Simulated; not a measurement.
# K2S4I2, BLYP: a self-consistent calculation at fixed positions

Program: an electronic-structure code (development build), plane waves with its own PAW datasets. The cell is a known structure type with other elements put in, then strained and with its atoms displaced. It was generated, and needn't be a real material.

## Input

Lengths are in Å, energies in eV and positions fractional. Keys for the starting density, mixing and convergence are left out.

```yaml
crystal:
  lattice:
    - [3.564953, -0.015351, 0.054493]
    - [-1.795771, 3.059395, -0.060978]
    - [0.266829, -0.190719, 18.086497]
  atoms:
    - { symbol: K, position: [0.980814, 0.992636, 0.998162] }
    - { symbol: K, position: [0.01529, 0.988162, 0.50803] }
    - { symbol: S, position: [0.295915, 0.623709, 0.149012] }
    - { symbol: S, position: [0.657216, 0.328915, 0.651464] }
    - { symbol: S, position: [0.350675, 0.693242, 0.347118] }
    - { symbol: S, position: [0.708426, 0.361842, 0.851954] }
    - { symbol: I, position: [0.008181, 0.977026, 0.256042] }
    - { symbol: I, position: [0.986206, 0.017392, 0.749518] }
kpoints:
  mp_grid: { grid: [6, 6, 1], shift: [0.5, 0.5, 0.0] }
magnetization:
  spin_polarized: false
scf:
  occupations: { method: fermi_dirac, width: 0.0225 }
  lower_state_search: "off"
hamiltonian:
  pseudopotentials: { kind: paw }
  xc: blyp
basis:
  ecutwfc: 420
```

## Result

- Free energy: -21770.0132 eV per cell, -2721.2517 eV per atom (its zero depends on the PAW datasets)
- Energy extrapolated to zero smearing: -21770.0109 eV per cell
- Valence electrons: 76
- k-points at the start of the run: 18
- Spin: not polarised

Electrons near each atom are the smooth valence density's integral over a sphere (radii in Å: K 1.40, S 1.32, I 1.40). The spheres may overlap, only waves up to 11 Å⁻¹ are summed, and the values aren't ionic charges.

| Atom | Electrons |
|---|---|
| K 1 | 7.85 |
| K 2 | 7.85 |
| S 3 | 5.18 |
| S 4 | 5.27 |
| S 5 | 5.31 |
| S 6 | 5.23 |
| I 7 | 15.02 |
| I 8 | 15.00 |

Long-wave Fourier components of the smooth valence density, as its integral over the cell times exp(-iG·r), in electrons:

| h k l | d, Å | Re | Im |
|---|---|---|---|
| 0 0 1 | 18.077 | -0.44 | 0.51 |
| 0 0 2 | 9.039 | -22.2 | 0.42 |
| 0 0 3 | 6.026 | 2.01 | 1.50 |
| 0 0 4 | 4.519 | 25.0 | -2.85 |
| 0 0 5 | 3.615 | -2.92 | 1.97 |
| 1 -1 0 | 3.088 | 24.6 | -0.47 |
| 1 0 0 | 3.066 | 25.9 | 0.59 |
| 1 -1 1 | 3.063 | 3.21 | 1.78 |
| 0 1 0 | 3.051 | 24.4 | 0.95 |
| 1 0 1 | 3.031 | -8.52 | 1.51 |
| 1 -1 -1 | 3.026 | -3.91 | 1.21 |
| 0 1 -1 | 3.019 | -10.8 | -0.61 |
| 1 0 -1 | 3.016 | 9.48 | 0.64 |
| 0 0 6 | 3.013 | -1.90 | 1.01 |

This state isn't known to be the ground state.
